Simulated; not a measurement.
# Sn4As4, PBE: a self-consistent calculation at fixed positions

Program: an electronic-structure code (development build), plane waves with its own PAW datasets. The cell is strained, with displaced atoms. It was generated, and needn't be a real material.

## Input

Lengths are in Å, energies in eV and positions fractional. Keys for the starting density, mixing and convergence are left out.

```yaml
crystal:
  lattice:
    - [-2.818615, 2.840226, 5.660908]
    - [2.883944, -2.821143, 5.684031]
    - [2.870624, 2.850029, 0.021103]
  atoms:
    - { symbol: Sn, position: [0.949478, 0.037202, 0.023929] }
    - { symbol: Sn, position: [0.977828, 0.527523, 0.511955] }
    - { symbol: Sn, position: [0.493544, 0.013861, 0.482491] }
    - { symbol: Sn, position: [0.480201, 0.497171, 0.964356] }
    - { symbol: As, position: [0.236815, 0.252509, 0.96318] }
    - { symbol: As, position: [0.252478, 0.747439, 0.461451] }
    - { symbol: As, position: [0.771651, 0.248844, 0.427195] }
    - { symbol: As, position: [0.707501, 0.792438, 0.967884] }
kpoints:
  mp_grid: { grid: [3, 3, 5], shift: [0.0, 0.0, 0.0] }
magnetization:
  spin_polarized: false
scf:
  occupations: { method: tetrahedron }
  lower_state_search: "off"
hamiltonian:
  pseudopotentials: { kind: paw }
  xc: pbe
basis:
  ecutwfc: 420
```

## Result

- Free energy: -43520.3865 eV per cell, -5440.0483 eV per atom (its zero depends on the PAW datasets)
- Valence electrons: 116
- k-points at the start of the run: 23
- Spin: not polarised

Electrons near each atom are the smooth valence density's integral over a sphere (radii in Å: Sn 1.40, As 1.40). The spheres may overlap, only waves up to 11 Å⁻¹ are summed, and the values aren't ionic charges.

| Atom | Electrons |
|---|---|
| Sn 1 | 12.38 |
| Sn 2 | 12.15 |
| Sn 3 | 12.25 |
| Sn 4 | 12.18 |
| As 5 | 14.04 |
| As 6 | 13.99 |
| As 7 | 14.30 |
| As 8 | 14.11 |

Long-wave Fourier components of the smooth valence density, as its integral over the cell times exp(-iG·r), in electrons:

| h k l | d, Å | Re | Im |
|---|---|---|---|
| 0 1 0 | 6.575 | 3.06 | -2.46 |
| 1 0 0 | 6.540 | -1.45 | 2.87 |
| 1 1 0 | 5.672 | -0.19 | 0.99 |
| 0 0 1 | 4.045 | 0.72 | -2.60 |
| 1 -1 0 | 4.018 | -2.53 | 11.2 |
| 0 1 1 | 3.464 | 0.26 | -8.51 |
| 1 0 1 | 3.440 | -0.21 | -1.17 |
| 1 0 -1 | 3.440 | -6.40 | 4.00 |
| 1 2 0 | 3.429 | -5.04 | -2.98 |
| 0 1 -1 | 3.427 | 4.85 | 0.33 |
| 2 1 0 | 3.414 | 3.59 | 0.05 |
| 1 1 1 | 3.310 | -6.73 | -9.15 |
| 0 2 0 | 3.287 | -7.76 | -2.86 |
| 1 1 -1 | 3.277 | -5.57 | 12.6 |

This state isn't known to be the ground state.
